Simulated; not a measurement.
# Rb4As4H2, a composed functional: a self-consistent calculation at fixed positions

Program: an electronic-structure code (development build), plane waves with its own PAW datasets. The cell is a known structure type with other elements put in, at an estimated volume. It was generated, and needn't be a real material.

## Input

Lengths are in Å, energies in eV and positions fractional. Keys for the starting density, mixing and convergence are left out.

```yaml
crystal:
  lattice:
    - [6.705481, 0.0, 0.0]
    - [3.352741, -7.037381, 0.0]
    - [0.0, 0.0, -5.831277]
  atoms:
    - { symbol: Rb, position: [0.40888, 0.18224, 0.75] }
    - { symbol: Rb, position: [0.59112, 0.81776, 0.25] }
    - { symbol: Rb, position: [0.79154, 0.41692, 0.75] }
    - { symbol: Rb, position: [0.20846, 0.58308, 0.25] }
    - { symbol: As, position: [0.28591, 0.79504, 0.75] }
    - { symbol: As, position: [0.71409, 0.20496, 0.25] }
    - { symbol: As, position: [0.08095, 0.20496, 0.25] }
    - { symbol: As, position: [0.91905, 0.79504, 0.75] }
    - { symbol: H, position: [0.0, 0.0, 0.0] }
    - { symbol: H, position: [0.0, 0.0, 0.5] }
kpoints:
  mp_grid: { grid: [3, 3, 3], shift: [0.0, 0.0, 0.0] }
magnetization:
  spin_polarized: false
scf:
  occupations: { method: fermi_dirac }
  lower_state_search: "off"
hamiltonian:
  pseudopotentials: { kind: paw }
  xc: { exchange: { rpbe: 0.25, rpw86: 0.75 }, correlation: pbe }
basis:
  ecutwfc: 420
```

## Result

- Free energy: -32744.6385 eV per cell, -3274.4638 eV per atom (its zero depends on the PAW datasets)
- Energy extrapolated to zero smearing: -32744.5293 eV per cell
- Valence electrons: 98
- k-points at the start of the run: 8
- Spin: not polarised

Electrons near each atom are the smooth valence density's integral over a sphere (radii in Å: Rb 1.40, As 1.40, H 0.66). The spheres may overlap, only waves up to 11 Å⁻¹ are summed, and the values aren't ionic charges.

| Atom | Electrons |
|---|---|
| Rb 1 | 7.47 |
| Rb 2 | 7.47 |
| Rb 3 | 7.48 |
| Rb 4 | 7.48 |
| As 5 | 13.92 |
| As 6 | 13.92 |
| As 7 | 13.92 |
| As 8 | 13.92 |
| H 9 | 0.47 |
| H 10 | 0.47 |

Long-wave Fourier components of the smooth valence density, as its integral over the cell times exp(-iG·r), in electrons:

| h k l | d, Å | Re | Im |
|---|---|---|---|
| 0 1 0 | 7.037 | 10.5 | 0.00 |
| 1 0 0 | 6.054 | 11.0 | 0.00 |
| 1 1 0 | 6.054 | 11.0 | 0.00 |
| 0 1 1 | 4.490 | -30.4 | 0.00 |
| 0 1 -1 | 4.490 | 30.4 | 0.00 |
| 1 0 1 | 4.200 | 6.80 | 0.00 |
| 1 0 -1 | 4.200 | -6.80 | 0.00 |
| 1 1 1 | 4.200 | -6.80 | 0.00 |
| 1 1 -1 | 4.200 | 6.80 | 0.00 |
| 1 2 0 | 3.844 | -11.3 | 0.00 |
| 1 -1 0 | 3.844 | -11.3 | 0.00 |
| 0 2 0 | 3.519 | -37.4 | 0.00 |
| 2 1 0 | 3.353 | -9.29 | 0.00 |
| 1 2 1 | 3.209 | -31.2 | 0.00 |

This state isn't known to be the ground state.
